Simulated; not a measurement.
# Pb2Ti2O6, PBE +U: a self-consistent calculation at fixed positions

Program: an electronic-structure code (development build), plane waves with its own PAW datasets. The cell matches entry 2107526 of the Crystallography Open Database, at 1.041 times its volume per atom.

## Input

Lengths are in Å, energies in eV and positions fractional. Keys for the starting density, mixing and convergence are left out.

```yaml
crystal:
  lattice:
    - [3.99688833, 3.99688833, 0.0]
    - [3.99688833, -3.99688833, 0.0]
    - [0.0, 0.0, 4.09479613]
  atoms:
    - { symbol: Pb, position: [0.0, 0.0, 0.0] }
    - { symbol: Pb, position: [0.5, 0.5, 0.0] }
    - { symbol: Ti, position: [0.0, 0.5, 0.525] }
    - { symbol: Ti, position: [0.5, 0.0, 0.525] }
    - { symbol: O, position: [0.0, 0.5, 0.072] }
    - { symbol: O, position: [0.5, 0.0, 0.072] }
    - { symbol: O, position: [0.25, 0.25, 0.572] }
    - { symbol: O, position: [0.75, 0.75, 0.572] }
    - { symbol: O, position: [0.25, 0.75, 0.572] }
    - { symbol: O, position: [0.75, 0.25, 0.572] }
kpoints:
  mp_grid: { grid: [3, 3, 5], shift: [0.0, 0.0, 0.5] }
magnetization:
  spin_polarized: true
scf:
  occupations: { method: fermi_dirac }
hamiltonian:
  pseudopotentials: { kind: paw }
  xc: pbe
  hubbard:
    projectors: all-electron-ortho-atomic
    sites: [{ species: Ti, l: d, u_eff: 1.79 }]
basis:
  ecutwfc: 420
```

## Result

- Free energy: -32221.6824 eV per cell, -3222.1682 eV per atom (its zero depends on the PAW datasets)
- Energy extrapolated to zero smearing: -32221.6824 eV per cell
- Valence electrons: 88
- k-points at the start of the run: 9
- Spin: collinear, with every site's spin moment under 0.01 μB

Electrons near each atom are the smooth valence density's integral over a sphere (radii in Å: Pb 1.40, Ti 1.40, O 0.95). The spheres may overlap, only waves up to 11 Å⁻¹ are summed, and the values aren't ionic charges.

| Atom | Electrons |
|---|---|
| Pb 1 | 11.77 |
| Pb 2 | 11.77 |
| Ti 3 | 11.63 |
| Ti 4 | 11.63 |
| O 5 | 5.67 |
| O 6 | 5.67 |
| O 7 | 5.67 |
| O 8 | 5.67 |
| O 9 | 5.67 |
| O 10 | 5.67 |

Long-wave Fourier components of the smooth valence density, as its integral over the cell times exp(-iG·r), in electrons:

| h k l | d, Å | Re | Im |
|---|---|---|---|
| 0 0 1 | 4.095 | -7.43 | 7.18 |
| 1 1 0 | 3.997 | -8.64 | 0.00 |
| 1 -1 0 | 3.997 | -8.64 | 0.00 |
| 1 1 1 | 2.860 | 19.8 | 1.69 |
| 1 1 -1 | 2.860 | 19.8 | -1.69 |
| 1 -1 1 | 2.860 | 19.8 | 1.69 |
| 1 -1 -1 | 2.860 | 19.8 | -1.69 |
| 0 2 0 | 2.826 | 18.8 | 0.00 |
| 2 0 0 | 2.826 | 18.8 | 0.00 |
| 0 2 1 | 2.326 | 19.4 | -7.88 |
| 0 2 -1 | 2.326 | 19.4 | 7.88 |
| 2 0 1 | 2.326 | 19.4 | -7.88 |
| 2 0 -1 | 2.326 | 19.4 | 7.88 |
| 0 0 2 | 2.047 | 29.8 | -17.9 |

This state isn't known to be the ground state.
